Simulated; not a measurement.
# Ir3Li3Ga6, a composed functional: a self-consistent calculation at fixed positions

Program: an electronic-structure code (development build), plane waves with its own PAW datasets. The cell is a slab in vacuum. It was generated, and needn't be a real material.

## Input

Lengths are in Å, energies in eV and positions fractional. Keys for the starting density, mixing and convergence are left out.

```yaml
crystal:
  lattice:
    - [6.041535, 0.0, 0.0]
    - [0.003702, 4.265967, 0.0]
    - [0.0, 0.0, 21.72637282]
  atoms:
    - { symbol: Ir, position: [0.262646, 0.749552, 0.40500444] }
    - { symbol: Ir, position: [0.759831, 0.225626, 0.49307431] }
    - { symbol: Ir, position: [0.263055, 0.738145, 0.60379685] }
    - { symbol: Li, position: [0.725314, 0.774014, 0.40086081] }
    - { symbol: Li, position: [0.233929, 0.243946, 0.49756387] }
    - { symbol: Li, position: [0.725671, 0.73916, 0.6073004] }
    - { symbol: Ga, position: [0.486503, 0.247219, 0.3989053] }
    - { symbol: Ga, position: [0.999485, 0.762049, 0.50026601] }
    - { symbol: Ga, position: [0.512798, 0.263067, 0.60877041] }
    - { symbol: Ga, position: [0.988772, 0.242711, 0.39122959] }
    - { symbol: Ga, position: [0.514772, 0.750292, 0.49503282] }
    - { symbol: Ga, position: [0.994775, 0.26203, 0.59984306] }
kpoints:
  mp_grid: { grid: [3, 4, 1], shift: [0.5, 0.5, 0.0] }
magnetization:
  spin_polarized: false
scf:
  occupations: { method: cold, width: 0.0406 }
  lower_state_search: "off"
hamiltonian:
  pseudopotentials: { kind: paw }
  xc:
    exchange: { pbe: { weight: 1.0, kappa: 1.182, mu: 0.1327 } }
    correlation: { pbe: { weight: 1.0, beta: 0.0361 } }
efield:
  axis: 3
  dipole_correction: true
basis:
  ecutwfc: 420
```

## Result

- Free energy: -58608.0631 eV per cell, -4884.0053 eV per atom (its zero depends on the PAW datasets)
- Energy extrapolated to zero smearing: -58608.0630 eV per cell
- Valence electrons: 138
- k-points at the start of the run: 6
- Spin: not polarised

Electrons near each atom are the smooth valence density's integral over a sphere (radii in Å: Ir 1.40, Li 1.40, Ga 1.40). The spheres may overlap, only waves up to 11 Å⁻¹ are summed, and the values aren't ionic charges.

| Atom | Electrons |
|---|---|
| Ir 1 | 16.03 |
| Ir 2 | 16.14 |
| Ir 3 | 15.83 |
| Li 4 | 3.01 |
| Li 5 | 3.04 |
| Li 6 | 2.87 |
| Ga 7 | 12.18 |
| Ga 8 | 12.23 |
| Ga 9 | 11.98 |
| Ga 10 | 11.97 |
| Ga 11 | 12.26 |
| Ga 12 | 11.98 |

Long-wave Fourier components of the smooth valence density, as the integral over the cell of the density times exp(-iG·r), in electrons:

| h k l | d, Å | Re | Im |
|---|---|---|---|
| 0 0 1 | 21.726 | -118 | -0.36 |
| 0 0 2 | 10.863 | 68.6 | 1.65 |
| 0 0 3 | 7.242 | -12.2 | -4.03 |
| 1 0 0 | 6.042 | -1.92 | -10.1 |
| 1 0 1 | 5.821 | 1.54 | 5.03 |
| 1 0 -1 | 5.821 | 0.95 | 6.40 |
| 0 0 4 | 5.432 | -27.1 | 6.68 |
| 1 0 2 | 5.280 | 0.17 | 5.38 |
| 1 0 -2 | 5.280 | 0.69 | 5.39 |
| 1 0 3 | 4.639 | -2.40 | -15.6 |
| 1 0 -3 | 4.639 | -2.20 | -20.3 |
| 0 0 5 | 4.345 | 36.0 | -8.38 |
| 0 1 0 | 4.266 | 1.09 | -5.90 |
| 0 1 1 | 4.186 | -2.47 | 0.47 |

This state isn't known to be the ground state.
